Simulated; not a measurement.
# As6MnO8, revPBE: a self-consistent calculation at fixed positions

Program: an electronic-structure code (development build), plane waves with its own PAW datasets. The cell is a known structure type with other elements put in, then strained and with its atoms displaced. It was generated, and needn't be a real material.

## Input

Lengths are in Å, energies in eV and positions fractional. Keys for the starting density, mixing and convergence are left out.

```yaml
crystal:
  lattice:
    - [0.091214, 4.918451, 4.759809]
    - [5.027441, 0.067896, 4.783126]
    - [4.896086, 4.810413, 0.199252]
  atoms:
    - { symbol: As, position: [0.493346, 0.001721, 0.998591] }
    - { symbol: As, position: [0.511511, 0.012967, 0.501922] }
    - { symbol: As, position: [0.016635, 0.503997, 0.48848] }
    - { symbol: As, position: [0.990414, 0.465793, 0.015671] }
    - { symbol: As, position: [0.508992, 0.462888, 0.009684] }
    - { symbol: As, position: [0.022819, 0.986893, 0.492151] }
    - { symbol: Mn, position: [0.972956, 0.018133, 0.996421] }
    - { symbol: O, position: [0.248335, 0.230174, 0.270854] }
    - { symbol: O, position: [0.743379, 0.751181, 0.748245] }
    - { symbol: O, position: [0.736508, 0.25569, 0.223074] }
    - { symbol: O, position: [0.205742, 0.767713, 0.240069] }
    - { symbol: O, position: [0.248924, 0.763735, 0.759748] }
    - { symbol: O, position: [0.763786, 0.23468, 0.753999] }
    - { symbol: O, position: [0.237797, 0.208704, 0.7613] }
    - { symbol: O, position: [0.786822, 0.77373, 0.225343] }
kpoints:
  mp_grid: { grid: [3, 3, 4], shift: [0.0, 0.0, 0.0] }
magnetization:
  spin_polarized: false
scf:
  occupations: { method: fermi_dirac }
  lower_state_search: "off"
hamiltonian:
  pseudopotentials: { kind: paw }
  xc: revpbe
basis:
  ecutwfc: 420
```

## Result

- Free energy: -37596.0997 eV per cell, -2506.4066 eV per atom (its zero depends on the PAW datasets)
- Energy extrapolated to zero smearing: -37595.8596 eV per cell
- Valence electrons: 153
- k-points at the start of the run: 19
- Spin: not polarised

Electrons near each atom are the smooth valence density's integral over a sphere (radii in Å: As 1.40, Mn 1.40, O 0.95). The spheres may overlap, only waves up to 11 Å⁻¹ are summed, and the values aren't ionic charges.

| Atom | Electrons |
|---|---|
| As 1 | 13.44 |
| As 2 | 13.57 |
| As 3 | 13.54 |
| As 4 | 13.47 |
| As 5 | 13.56 |
| As 6 | 13.51 |
| Mn 7 | 14.28 |
| O 8 | 5.49 |
| O 9 | 5.45 |
| O 10 | 5.54 |
| O 11 | 5.48 |
| O 12 | 5.41 |
| O 13 | 5.45 |
| O 14 | 5.48 |
| O 15 | 5.46 |

Long-wave Fourier components of the smooth valence density, as its integral over the cell times exp(-iG·r), in electrons:

| h k l | d, Å | Re | Im |
|---|---|---|---|
| 1 1 1 | 5.686 | 19.3 | -2.63 |
| 0 1 0 | 5.574 | 18.0 | -6.80 |
| 1 0 0 | 5.542 | 15.9 | 0.96 |
| 0 0 1 | 5.375 | 15.2 | -2.79 |
| 0 1 1 | 4.912 | -11.6 | -3.41 |
| 1 0 1 | 4.828 | -11.9 | 3.09 |
| 1 1 0 | 4.666 | -10.7 | 1.92 |
| 1 2 1 | 3.465 | -9.67 | -1.46 |
| 1 -1 0 | 3.460 | -10.9 | -3.96 |
| 1 1 2 | 3.427 | -9.53 | 0.71 |
| 2 1 1 | 3.419 | -8.98 | 2.81 |
| 1 0 -1 | 3.307 | -9.59 | 8.69 |
| 0 1 -1 | 3.294 | -8.81 | -8.33 |
| 1 2 2 | 2.986 | 11.0 | 3.47 |

This state isn't known to be the ground state.
